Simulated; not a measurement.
# Ag6Lu2, a composed functional: a self-consistent calculation at fixed positions

Program: an electronic-structure code (development build), plane waves with its own PAW datasets. The cell is a known structure type with other elements put in, at an estimated volume. It was generated, and needn't be a real material.

## Input

Lengths are in Å, energies in eV and positions fractional. Keys for the starting density, mixing and convergence are left out.

```yaml
crystal:
  lattice:
    - [3.449268, 5.080665, 0.0]
    - [3.449268, -5.080665, 0.0]
    - [0.0, 0.0, -4.609652]
  atoms:
    - { symbol: Ag, position: [0.3079, 0.1179, 0.75] }
    - { symbol: Ag, position: [0.6921, 0.8821, 0.25] }
    - { symbol: Ag, position: [0.1179, 0.3079, 0.25] }
    - { symbol: Ag, position: [0.8821, 0.6921, 0.75] }
    - { symbol: Lu, position: [0.3679, 0.6321, 0.75] }
    - { symbol: Lu, position: [0.6321, 0.3679, 0.25] }
    - { symbol: Ag, position: [0.8249, 0.1751, 0.75] }
    - { symbol: Ag, position: [0.1751, 0.8249, 0.25] }
kpoints:
  mp_grid: { grid: [3, 3, 4], shift: [0.5, 0.5, 0.0] }
magnetization:
  spin_polarized: false
scf:
  occupations: { method: fermi_dirac, width: 0.1486 }
  lower_state_search: "off"
hamiltonian:
  pseudopotentials: { kind: paw }
  xc: { exchange: { rpw86: 0.36, b88: 0.64 }, correlation: pbesol }
basis:
  ecutwfc: 420
```

## Result

- Free energy: -75355.8643 eV per cell, -9419.4830 eV per atom (its zero depends on the PAW datasets)
- Energy extrapolated to zero smearing: -75355.7005 eV per cell
- Valence electrons: 164
- k-points at the start of the run: 12
- Spin: not polarised

Electrons near each atom are the smooth valence density's integral over a sphere (radii in Å: Ag 1.40, Lu 1.40). The spheres may overlap, only waves up to 11 Å⁻¹ are summed, and the values aren't ionic charges.

| Atom | Electrons |
|---|---|
| Ag 1 | 18.14 |
| Ag 2 | 18.14 |
| Ag 3 | 18.14 |
| Ag 4 | 18.14 |
| Lu 5 | 22.81 |
| Lu 6 | 22.81 |
| Ag 7 | 18.11 |
| Ag 8 | 18.11 |

Long-wave Fourier components of the smooth valence density, as its integral over the cell times exp(-iG·r), in electrons:

| h k l | d, Å | Re | Im |
|---|---|---|---|
| 0 1 0 | 5.707 | -1.65 | 0.00 |
| 1 0 0 | 5.707 | -1.65 | 0.00 |
| 1 -1 0 | 5.081 | 1.01 | 0.00 |
| 0 1 1 | 3.586 | -9.78 | 0.00 |
| 0 1 -1 | 3.586 | 9.78 | 0.00 |
| 1 0 1 | 3.586 | 9.78 | 0.00 |
| 1 0 -1 | 3.586 | -9.78 | 0.00 |
| 1 1 0 | 3.449 | 15.1 | 0.00 |
| 1 -1 1 | 3.414 | -7.55 | 0.00 |
| 1 -1 -1 | 3.414 | 7.55 | 0.00 |
| 1 -2 0 | 3.040 | -0.30 | 0.00 |
| 2 -1 0 | 3.040 | -0.30 | 0.00 |
| 0 2 0 | 2.854 | -33.3 | 0.00 |
| 2 0 0 | 2.854 | -33.3 | 0.00 |

This state isn't known to be the ground state.
